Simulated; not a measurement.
# B6K2H6Sn, r2SCAN: a self-consistent calculation at fixed positions

Program: an electronic-structure code (development build), plane waves with its own PAW datasets. The cell is a crystal's, with a point defect. It was generated, and needn't be a real material.

## Input

Lengths are in Å, energies in eV and positions fractional. Keys for the starting density, mixing and convergence are left out.

```yaml
crystal:
  lattice:
    - [0.120769, 4.649795, 4.584057]
    - [4.77239, -0.002468, 4.707294]
    - [4.812534, 4.813176, -0.042612]
  atoms:
    - { symbol: B, position: [0.858121, 0.136088, 0.143674] }
    - { symbol: B, position: [0.134075, 0.869049, 0.129209] }
    - { symbol: B, position: [0.140697, 0.866044, 0.859113] }
    - { symbol: B, position: [0.868818, 0.129009, 0.866155] }
    - { symbol: B, position: [0.139262, 0.135534, 0.860733] }
    - { symbol: B, position: [0.861169, 0.872708, 0.136406] }
    - { symbol: K, position: [0.259589, 0.25591, 0.240493] }
    - { symbol: K, position: [0.745619, 0.754901, 0.749209] }
    - { symbol: H, position: [0.747072, 0.254546, 0.262168] }
    - { symbol: H, position: [0.259911, 0.734656, 0.259949] }
    - { symbol: H, position: [0.257044, 0.747551, 0.747677] }
    - { symbol: H, position: [0.738559, 0.257335, 0.747759] }
    - { symbol: H, position: [0.260534, 0.251904, 0.74188] }
    - { symbol: H, position: [0.759136, 0.740841, 0.2552] }
    - { symbol: Sn, position: [0.471728, 0.562835, 0.491428] }
kpoints:
  mp_grid: { grid: [4, 4, 3], shift: [0.0, 0.5, 0.5] }
magnetization:
  spin_polarized: false
scf:
  occupations: { method: fermi_dirac, width: 0.0593 }
  lower_state_search: "off"
hamiltonian:
  pseudopotentials: { kind: paw }
  xc: r2scan
basis:
  ecutwfc: 500
```

## Result

- Free energy: -10157.2368 eV per cell, -677.1491 eV per atom (its zero depends on the PAW datasets)
- Energy extrapolated to zero smearing: -10157.1937 eV per cell
- Valence electrons: 56
- k-points at the start of the run: 24
- Spin: not polarised

Electrons near each atom are the smooth valence density's integral over a sphere (radii in Å: B 1.15, K 1.40, H 0.66, Sn 1.40). The spheres may overlap, only waves up to 11 Å⁻¹ are summed, and the values aren't ionic charges.

| Atom | Electrons |
|---|---|
| B 1 | 3.39 |
| B 2 | 3.39 |
| B 3 | 3.49 |
| B 4 | 3.43 |
| B 5 | 3.46 |
| B 6 | 3.55 |
| K 7 | 7.80 |
| K 8 | 7.80 |
| H 9 | 0.84 |
| H 10 | 0.79 |
| H 11 | 0.89 |
| H 12 | 0.80 |
| H 13 | 0.86 |
| H 14 | 0.88 |
| Sn 15 | 12.17 |

Long-wave Fourier components of the smooth valence density, as its integral over the cell times exp(-iG·r), in electrons:

| h k l | d, Å | Re | Im |
|---|---|---|---|
| 0 0 1 | 5.532 | -1.98 | -0.56 |
| 0 1 0 | 5.472 | -1.09 | 4.33 |
| 1 1 1 | 5.465 | -1.63 | 1.83 |
| 1 0 0 | 5.282 | -2.74 | -2.03 |
| 0 1 1 | 4.729 | 6.71 | -3.49 |
| 1 0 1 | 4.728 | 7.36 | 2.16 |
| 1 1 0 | 4.664 | 7.23 | -1.59 |
| 1 1 2 | 3.403 | 21.2 | -0.75 |
| 0 1 -1 | 3.381 | 20.3 | -4.63 |
| 1 2 1 | 3.351 | 19.5 | -5.02 |
| 1 0 -1 | 3.291 | 20.0 | 0.60 |
| 1 -1 0 | 3.288 | 18.9 | 4.84 |
| 2 1 1 | 3.263 | 20.3 | -0.23 |
| 1 0 2 | 2.899 | -6.56 | -2.33 |

This state isn't known to be the ground state.
